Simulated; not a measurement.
# Zr, B3LYP: a self-consistent calculation at fixed positions

Program: an electronic-structure code (development build), plane waves with its own PAW datasets. The system is an isolated atom, molecule or cluster in a periodic box.

## Input

Lengths are in Å, energies in eV and positions fractional. Keys for the starting density, mixing and convergence are left out.

```yaml
crystal:
  lattice:
    - [9.354184, 0.0, 0.0]
    - [0.0, 9.354184, 0.0]
    - [0.0, 0.0, 9.354184]
  atoms:
    - { symbol: Zr, position: [0.5, 0.5, 0.5], spin: 2.0 }
kpoints:
  mp_grid: { grid: [1, 1, 1], shift: [0, 0, 0] }
magnetization:
  spin_polarized: true
scf:
  occupations: { method: fermi_dirac }
hamiltonian:
  pseudopotentials: { kind: paw }
  xc: b3lyp
basis:
  ecutwfc: 420
```

## Result

- Free energy: -4190.2914 eV per cell, -4190.2914 eV per atom (its zero depends on the PAW datasets)
- Valence electrons: 12
- k-points at the start of the run: 1
- Spin: collinear
- Total spin moment of the cell: about 2.0 μB

Electrons near each atom are the smooth valence density's integral over a sphere (radii in Å: Zr 1.40). The spheres may overlap, only waves up to 11 Å⁻¹ are summed, and the values aren't ionic charges. The spin moments are the program's own, from other spheres that don't overlap.

| Atom | Electrons | Spin moment, μB |
|---|---|---|
| Zr 1 | 9.70 | 2.00 |

Long-wave Fourier components of the smooth valence density, as its integral over the cell times exp(-iG·r), in electrons:

| h k l | d, Å | Re | Im |
|---|---|---|---|
| 0 0 1 | 9.354 | -10.8 | 0.00 |
| 0 1 0 | 9.354 | -10.8 | 0.00 |
| 1 0 0 | 9.354 | -10.8 | 0.00 |
| 0 1 1 | 6.614 | 9.88 | 0.00 |
| 0 1 -1 | 6.614 | 9.88 | 0.00 |
| 1 0 1 | 6.614 | 9.88 | 0.00 |
| 1 0 -1 | 6.614 | 9.88 | 0.00 |
| 1 1 0 | 6.614 | 9.88 | 0.00 |
| 1 -1 0 | 6.614 | 9.88 | 0.00 |
| 1 1 1 | 5.401 | -9.08 | 0.00 |
| 1 1 -1 | 5.401 | -9.08 | 0.00 |
| 1 -1 1 | 5.401 | -9.08 | 0.00 |
| 1 -1 -1 | 5.401 | -9.08 | 0.00 |
| 0 0 2 | 4.677 | 8.49 | 0.00 |

This state isn't known to be the ground state.
